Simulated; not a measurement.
# Bi4Tb2Au2, r2SCAN: a self-consistent calculation at fixed positions

Program: an electronic-structure code (development build), plane waves with its own PAW datasets. The cell is a known structure type with other elements put in, then strained and with its atoms displaced. It was generated, and needn't be a real material.

## Input

Lengths are in Å, energies in eV and positions fractional. Keys for the starting density, mixing and convergence are left out.

```yaml
crystal:
  lattice:
    - [4.556853, -0.079782, -0.021132]
    - [-0.079782, 4.650369, 0.046298]
    - [-0.045418, 0.099505, 9.752276]
  atoms:
    - { symbol: Bi, position: [0.328251, 0.275938, 0.825271] }
    - { symbol: Bi, position: [0.731451, 0.798929, 0.190916] }
    - { symbol: Tb, position: [0.733147, 0.803262, 0.785983] }
    - { symbol: Tb, position: [0.264474, 0.212368, 0.23938] }
    - { symbol: Bi, position: [0.745859, 0.265179, 0.542139] }
    - { symbol: Bi, position: [0.257749, 0.712751, 0.52784] }
    - { symbol: Au, position: [0.70182, 0.22923, 0.018909] }
    - { symbol: Au, position: [0.296441, 0.776281, 0.995482] }
kpoints:
  mp_grid: { grid: [4, 4, 2], shift: [0.5, 0.0, 0.0] }
magnetization:
  spin_polarized: false
scf:
  occupations: { method: gaussian, width: 0.1303 }
  lower_state_search: standard
hamiltonian:
  pseudopotentials: { kind: paw }
  xc: r2scan
basis:
  ecutwfc: 500
```

## Result

- Free energy: -95876.3845 eV per cell, -11984.5481 eV per atom (its zero depends on the PAW datasets)
- Energy extrapolated to zero smearing: -95876.3541 eV per cell
- Valence electrons: 136
- k-points at the start of the run: 16
- Spin: not polarised

Electrons near each atom are the smooth valence density's integral over a sphere (radii in Å: Bi 1.40, Tb 1.40, Au 1.40). The spheres may overlap, only waves up to 11 Å⁻¹ are summed, and the values aren't ionic charges.

| Atom | Electrons |
|---|---|
| Bi 1 | 13.10 |
| Bi 2 | 13.07 |
| Tb 3 | 16.89 |
| Tb 4 | 16.80 |
| Bi 5 | 12.90 |
| Bi 6 | 12.88 |
| Au 7 | 18.13 |
| Au 8 | 18.02 |

Long-wave Fourier components of the smooth valence density, as its integral over the cell times exp(-iG·r), in electrons:

| h k l | d, Å | Re | Im |
|---|---|---|---|
| 0 0 1 | 9.751 | 25.4 | 3.47 |
| 0 0 2 | 4.875 | 7.56 | -6.33 |
| 0 1 0 | 4.648 | 10.9 | -1.04 |
| 1 0 0 | 4.555 | -19.2 | 1.23 |
| 0 1 1 | 4.228 | -0.09 | -3.08 |
| 0 1 -1 | 4.163 | 18.7 | 5.13 |
| 1 0 -1 | 4.141 | -2.11 | 5.02 |
| 1 0 1 | 4.113 | -19.5 | -1.40 |
| 0 1 2 | 3.398 | -6.04 | 0.32 |
| 1 0 -2 | 3.343 | -12.6 | 0.38 |
| 0 1 -2 | 3.331 | -7.38 | 1.79 |
| 1 0 2 | 3.314 | 7.61 | -3.95 |
| 1 -1 0 | 3.311 | -3.15 | 2.91 |
| 0 0 3 | 3.250 | -15.5 | 12.0 |

This state isn't known to be the ground state.
